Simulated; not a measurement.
# KErS2, r2SCAN with spin-orbit coupling: a self-consistent calculation at fixed positions

Program: an electronic-structure code (development build), plane waves with its own PAW datasets. The cell is strained, with displaced atoms. It was generated, and needn't be a real material.

## Input

Lengths are in Å, energies in eV and positions fractional. Keys for the starting density, mixing and convergence are left out.

```yaml
crystal:
  lattice:
    - [1.989295, 3.290805, 0.028265]
    - [-2.057804, 3.330358, -0.030129]
    - [-1.928389, 1.121337, 7.649038]
  atoms:
    - { symbol: K, position: [0.9774, 0.095114, 0.007662] }
    - { symbol: Er, position: [0.520584, 0.996536, 0.482176], spin: 3, spin_axis: [0.51731, 0.85577, 0.00735] }
    - { symbol: S, position: [0.23, 0.535977, 0.690227] }
    - { symbol: S, position: [0.751182, 0.478144, 0.268604] }
kpoints:
  mp_grid: { grid: [5, 5, 3], shift: [0.5, 0.0, 0.0] }
magnetization:
  noncollinear: true
  spin_orbit: true
scf:
  occupations: { method: gaussian, width: 0.0142 }
hamiltonian:
  pseudopotentials: { kind: paw_fr }
  xc: r2scan
basis:
  ecutwfc: 500
```

## Result

- Free energy: -15438.8622 eV per cell, -3859.7155 eV per atom (its zero depends on the PAW datasets)
- Energy extrapolated to zero smearing: -15438.8622 eV per cell
- Valence electrons: 43
- k-points at the start of the run: 75
- Spin: spinor wavefunctions
- Total spin moment of the cell: about (1.5, 2.5, 0.0) μB

Electrons near each atom are the smooth valence density's integral over a sphere (radii in Å: K 1.40, Er 1.40, S 1.32). The spheres may overlap, only waves up to 11 Å⁻¹ are summed, and the values aren't ionic charges. The spin moments are the program's own, under a smooth weight round each atom that overlaps its neighbours', so an atom can show some of a neighbour's spin and they needn't add up to the total.

| Atom | Electrons | Spin moment (x, y, z), μB |
|---|---|---|
| K 1 | 7.88 | 0.00, 0.00, 0.00 |
| Er 2 | 19.71 | 1.47, 2.43, 0.02 |
| S 3 | 5.38 | 0.00, 0.01, 0.00 |
| S 4 | 5.43 | 0.00, 0.00, 0.00 |

Long-wave Fourier components of the smooth valence density, as the integral over the cell of the density times exp(-iG·r), in electrons:

| h k l | d, Å | Re | Im |
|---|---|---|---|
| 0 0 1 | 7.676 | -14.7 | -2.96 |
| 0 0 2 | 3.838 | 15.5 | 1.33 |
| 0 1 1 | 3.432 | -10.4 | -5.42 |
| 1 0 0 | 3.396 | -9.30 | 2.83 |
| 0 1 0 | 3.357 | 13.6 | -2.51 |
| 1 1 0 | 3.276 | -9.38 | -0.78 |
| 1 0 -1 | 3.259 | 13.9 | -2.17 |
| 1 1 1 | 3.181 | 13.7 | -3.37 |
| 1 0 1 | 2.973 | 24.2 | 1.19 |
| 0 1 2 | 2.948 | 22.5 | 1.35 |
| 1 1 -1 | 2.870 | 22.6 | -5.49 |
| 0 1 -1 | 2.811 | -7.64 | -1.62 |
| 1 0 -2 | 2.716 | -6.31 | 5.35 |
| 1 1 2 | 2.688 | -7.82 | -3.47 |

This state isn't known to be the ground state. An open f shell has many self-consistent states, and a run often ends in a higher one.
